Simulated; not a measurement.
# Zn4Tl4, PBE: a self-consistent calculation at fixed positions

Program: an electronic-structure code (development build), plane waves with its own PAW datasets. The cell is a known structure type with other elements put in, then strained and with its atoms displaced. It was generated, and needn't be a real material.

## Input

Lengths are in Å, energies in eV and positions fractional. Keys for the starting density, mixing and convergence are left out.

```yaml
crystal:
  lattice:
    - [7.251195, 0.02712, 0.014059]
    - [0.022641, 6.082234, 0.003518]
    - [0.007488, 0.002244, 3.87848]
  atoms:
    - { symbol: Zn, position: [0.119803, 0.245104, 0.254134] }
    - { symbol: Zn, position: [0.378342, 0.768764, 0.708337] }
    - { symbol: Zn, position: [0.585778, 0.264388, 0.322507] }
    - { symbol: Zn, position: [0.886287, 0.765278, 0.8215] }
    - { symbol: Tl, position: [0.356953, 0.274055, 0.622122] }
    - { symbol: Tl, position: [0.137455, 0.735214, 0.064904] }
    - { symbol: Tl, position: [0.863337, 0.267371, 0.922486] }
    - { symbol: Tl, position: [0.63865, 0.743399, 0.418187] }
kpoints:
  mp_grid: { grid: [3, 3, 5], shift: [0.5, 0.0, 0.0] }
magnetization:
  spin_polarized: false
scf:
  occupations: { method: fermi_dirac }
  lower_state_search: "off"
hamiltonian:
  pseudopotentials: { kind: paw }
  xc: pbe
basis:
  ecutwfc: 420
```

## Result

- Free energy: -59041.9681 eV per cell, -7380.2460 eV per atom (its zero depends on the PAW datasets)
- Energy extrapolated to zero smearing: -59041.9143 eV per cell
- Valence electrons: 100
- k-points at the start of the run: 23
- Spin: not polarised

Electrons near each atom are the smooth valence density's integral over a sphere (radii in Å: Zn 1.40, Tl 1.40). The spheres may overlap, only waves up to 11 Å⁻¹ are summed, and the values aren't ionic charges.

| Atom | Electrons |
|---|---|
| Zn 1 | 11.69 |
| Zn 2 | 11.81 |
| Zn 3 | 11.89 |
| Zn 4 | 11.91 |
| Tl 5 | 11.84 |
| Tl 6 | 11.79 |
| Tl 7 | 11.50 |
| Tl 8 | 11.58 |

Long-wave Fourier components of the smooth valence density, as its integral over the cell times exp(-iG·r), in electrons:

| h k l | d, Å | Re | Im |
|---|---|---|---|
| 1 0 0 | 7.251 | -0.64 | -2.54 |
| 0 1 0 | 6.082 | -2.63 | 0.06 |
| 1 1 0 | 4.677 | -0.90 | 1.18 |
| 1 -1 0 | 4.643 | 2.45 | -1.48 |
| 0 0 1 | 3.878 | -0.93 | 2.09 |
| 2 0 0 | 3.626 | 1.00 | 0.96 |
| 1 0 1 | 3.425 | 25.7 | 0.96 |
| 1 0 -1 | 3.414 | 24.2 | 1.58 |
| 0 1 1 | 3.272 | -17.6 | 6.19 |
| 0 1 -1 | 3.268 | 17.9 | 3.25 |
| 2 1 0 | 3.124 | -4.72 | -1.37 |
| 2 -1 0 | 3.104 | 5.43 | 4.10 |
| 0 2 0 | 3.041 | -60.8 | 6.33 |
| 1 1 1 | 2.990 | 9.51 | 3.54 |

This state isn't known to be the ground state.
